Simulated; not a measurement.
# Mg2B4Mo4, a composed functional: a self-consistent calculation at fixed positions

Program: an electronic-structure code (development build), plane waves with its own PAW datasets. The cell is a known structure type with other elements put in, at an estimated volume. It was generated, and needn't be a real material.

## Input

Lengths are in Å, energies in eV and positions fractional. Keys for the starting density, mixing and convergence are left out.

```yaml
crystal:
  lattice:
    - [5.926218, 0.0, 0.0]
    - [0.0, 5.926218, 0.0]
    - [0.0, 0.0, 3.236579]
  atoms:
    - { symbol: Mg, position: [0.0, 0.0, 0.0] }
    - { symbol: Mg, position: [0.5, 0.5, 0.0] }
    - { symbol: B, position: [0.39, 0.89, 0.0] }
    - { symbol: B, position: [0.11, 0.39, 0.0] }
    - { symbol: B, position: [0.61, 0.11, 0.0] }
    - { symbol: B, position: [0.89, 0.61, 0.0] }
    - { symbol: Mo, position: [0.18, 0.68, 0.5] }
    - { symbol: Mo, position: [0.32, 0.18, 0.5] }
    - { symbol: Mo, position: [0.82, 0.32, 0.5] }
    - { symbol: Mo, position: [0.68, 0.82, 0.5] }
kpoints:
  mp_grid: { grid: [2, 2, 4], shift: [0, 0, 0] }
magnetization:
  spin_polarized: false
scf:
  occupations: { method: gaussian, width: 0.0336 }
hamiltonian:
  pseudopotentials: { kind: paw }
  xc:
    exchange: hjs_pbesol
    correlation: pbesol
    exx: { coeff: 0.324, omega: 0.177 }
basis:
  ecutwfc: 420
```

## Result

The hybrid ran on the mesh above. Its free energy and density were then corrected to a 3×3×6 mesh, by adding the change that a PBEsol run showed between the two meshes.

- Free energy: -24135.1043 eV per cell, -2413.5104 eV per atom (its zero depends on the PAW datasets)
- Valence electrons: 88
- k-points at the start of the run: 9
- Spin: not polarised

Electrons near each atom are the smooth valence density's integral over a sphere (radii in Å: Mg 1.40, B 1.15, Mo 1.40). The spheres may overlap, only waves up to 11 Å⁻¹ are summed, and the values aren't ionic charges.

| Atom | Electrons |
|---|---|
| Mg 1 | 9.82 |
| Mg 2 | 9.82 |
| B 3 | 3.05 |
| B 4 | 3.05 |
| B 5 | 3.05 |
| B 6 | 3.05 |
| Mo 7 | 12.83 |
| Mo 8 | 12.83 |
| Mo 9 | 12.83 |
| Mo 10 | 12.83 |

Long-wave Fourier components of the smooth valence density, as its integral over the cell times exp(-iG·r), in electrons:

| h k l | d, Å | Re | Im |
|---|---|---|---|
| 1 1 0 | 4.191 | 4.31 | 0.00 |
| 1 -1 0 | 4.191 | 4.31 | 0.00 |
| 0 0 1 | 3.237 | -12.2 | 0.00 |
| 0 2 0 | 2.963 | -4.07 | 0.00 |
| 2 0 0 | 2.963 | -4.07 | 0.00 |
| 1 2 0 | 2.650 | -15.8 | 0.00 |
| 1 -2 0 | 2.650 | 15.8 | 0.00 |
| 2 1 0 | 2.650 | 15.8 | 0.00 |
| 2 -1 0 | 2.650 | -15.8 | 0.00 |
| 1 1 1 | 2.562 | 15.4 | 0.00 |
| 1 1 -1 | 2.562 | 15.4 | 0.00 |
| 1 -1 1 | 2.562 | 15.4 | 0.00 |
| 1 -1 -1 | 2.562 | 15.4 | 0.00 |
| 0 2 1 | 2.186 | 25.3 | 0.00 |

This state isn't known to be the ground state.
